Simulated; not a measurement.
# Ba3Cd6, a composed functional: a self-consistent calculation at fixed positions

Program: an electronic-structure code (development build), plane waves with its own PAW datasets. The cell is a known structure type with other elements put in, then strained and with its atoms displaced. It was generated, and needn't be a real material.

## Input

Lengths are in Å, energies in eV and positions fractional. Keys for the starting density, mixing and convergence are left out.

```yaml
crystal:
  lattice:
    - [0.002814, 4.784271, -0.009717]
    - [8.82298, -2.386979, -0.003677]
    - [2.88141, 0.015881, -7.005311]
  atoms:
    - { symbol: Ba, position: [0.110174, 0.25764, 0.397923] }
    - { symbol: Ba, position: [0.813229, 0.714517, 0.570461] }
    - { symbol: Ba, position: [0.983678, 0.019436, 0.970774] }
    - { symbol: Cd, position: [0.352912, 0.649244, 0.985439] }
    - { symbol: Cd, position: [0.65629, 0.338425, 0.022905] }
    - { symbol: Cd, position: [0.221694, 0.419436, 0.801073] }
    - { symbol: Cd, position: [0.811526, 0.570057, 0.194952] }
    - { symbol: Cd, position: [0.488054, 0.994851, 0.700542] }
    - { symbol: Cd, position: [0.540081, 0.991699, 0.332706] }
kpoints:
  mp_grid: { grid: [4, 3, 3], shift: [0.0, 0.0, 0.5] }
magnetization:
  spin_polarized: false
scf:
  occupations: { method: fermi_dirac }
  lower_state_search: "off"
hamiltonian:
  pseudopotentials: { kind: paw }
  xc:
    exchange: { pbe: { weight: 1.0, kappa: 0.725, mu: 0.1779 } }
    correlation: pbesol
basis:
  ecutwfc: 420
```

## Result

- Free energy: -67125.3638 eV per cell, -7458.3738 eV per atom (its zero depends on the PAW datasets)
- Energy extrapolated to zero smearing: -67125.2283 eV per cell
- Valence electrons: 150
- k-points at the start of the run: 19
- Spin: not polarised

Electrons near each atom are the smooth valence density's integral over a sphere (radii in Å: Ba 1.40, Cd 1.40). The spheres may overlap, only waves up to 11 Å⁻¹ are summed, and the values aren't ionic charges.

| Atom | Electrons |
|---|---|
| Ba 1 | 7.38 |
| Ba 2 | 7.37 |
| Ba 3 | 7.40 |
| Cd 4 | 18.78 |
| Cd 5 | 18.79 |
| Cd 6 | 18.81 |
| Cd 7 | 18.80 |
| Cd 8 | 18.82 |
| Cd 9 | 18.81 |

Long-wave Fourier components of the smooth valence density, as its integral over the cell times exp(-iG·r), in electrons:

| h k l | d, Å | Re | Im |
|---|---|---|---|
| 0 1 0 | 8.158 | -10.9 | -1.56 |
| 0 0 1 | 7.003 | 28.1 | 0.85 |
| 0 1 1 | 6.731 | -31.4 | 0.18 |
| 1 -1 0 | 4.591 | -23.7 | 6.87 |
| 1 0 0 | 4.590 | -30.0 | 4.82 |
| 0 1 -1 | 4.528 | -39.6 | -5.33 |
| 0 2 1 | 4.311 | -23.8 | 0.90 |
| 0 2 0 | 4.079 | 33.5 | -0.03 |
| 1 0 1 | 4.051 | 29.2 | -7.19 |
| 1 -1 -1 | 4.036 | 26.0 | -4.90 |
| 0 1 2 | 3.782 | -1.01 | 8.95 |
| 1 -1 1 | 3.670 | -21.4 | 1.92 |
| 1 0 -1 | 3.657 | -33.5 | 2.58 |
| 1 -2 0 | 3.593 | -21.0 | 6.19 |

This state isn't known to be the ground state.
